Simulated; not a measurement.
# YGe2Ru2, PBE: a self-consistent calculation at fixed positions

Program: an electronic-structure code (development build), plane waves with its own PAW datasets. The cell is a known structure type with other elements put in, at an estimated volume. It was generated, and needn't be a real material.

## Input

Lengths are in Å, energies in eV and positions fractional. Keys for the starting density, mixing and convergence are left out.

```yaml
crystal:
  lattice:
    - [0.0, 4.145037, 0.0]
    - [4.145037, 0.0, 0.0]
    - [2.072519, 2.072519, -5.155788]
  atoms:
    - { symbol: "Y", position: [0.0, 0.0, 0.0] }
    - { symbol: Ge, position: [0.378, 0.378, 0.244] }
    - { symbol: Ge, position: [0.622, 0.622, 0.756] }
    - { symbol: Ru, position: [0.75, 0.25, 0.5] }
    - { symbol: Ru, position: [0.25, 0.75, 0.5] }
kpoints:
  mp_grid: { grid: [5, 5, 4], shift: [0.5, 0.5, 0.5] }
magnetization:
  spin_polarized: false
scf:
  occupations: { method: gaussian, width: 0.0144 }
  lower_state_search: "off"
hamiltonian:
  pseudopotentials: { kind: paw }
  xc: pbe
basis:
  ecutwfc: 420
```

## Result

- Free energy: -24199.0774 eV per cell, -4839.8155 eV per atom (its zero depends on the PAW datasets)
- Energy extrapolated to zero smearing: -24199.0772 eV per cell
- Valence electrons: 71
- k-points at the start of the run: 30
- Spin: not polarised

Electrons near each atom are the smooth valence density's integral over a sphere (radii in Å: Y 1.40, Ge 1.40, Ru 1.40). The spheres may overlap, only waves up to 11 Å⁻¹ are summed, and the values aren't ionic charges.

| Atom | Electrons |
|---|---|
| Y 1 | 8.86 |
| Ge 2 | 13.51 |
| Ge 3 | 13.51 |
| Ru 4 | 15.35 |
| Ru 5 | 15.35 |

Long-wave Fourier components of the smooth valence density, as its integral over the cell times exp(-iG·r), in electrons:

| h k l | d, Å | Re | Im |
|---|---|---|---|
| 0 0 1 | 5.156 | -17.7 | 0.00 |
| 0 1 0 | 3.846 | -9.08 | 0.00 |
| 0 1 1 | 3.846 | -9.08 | 0.00 |
| 1 0 0 | 3.846 | -9.08 | 0.00 |
| 1 0 1 | 3.846 | -9.08 | 0.00 |
| 1 1 1 | 2.931 | 5.24 | 0.00 |
| 1 -1 0 | 2.931 | 5.23 | 0.00 |
| 0 1 2 | 2.646 | 16.4 | 0.00 |
| 0 1 -1 | 2.646 | 16.4 | 0.00 |
| 1 0 2 | 2.646 | 16.4 | 0.00 |
| 1 0 -1 | 2.646 | 16.4 | 0.00 |
| 0 0 2 | 2.578 | 2.99 | 0.00 |
| 1 1 0 | 2.548 | 21.1 | 0.00 |
| 1 1 2 | 2.548 | 21.1 | 0.00 |

This state isn't known to be the ground state.
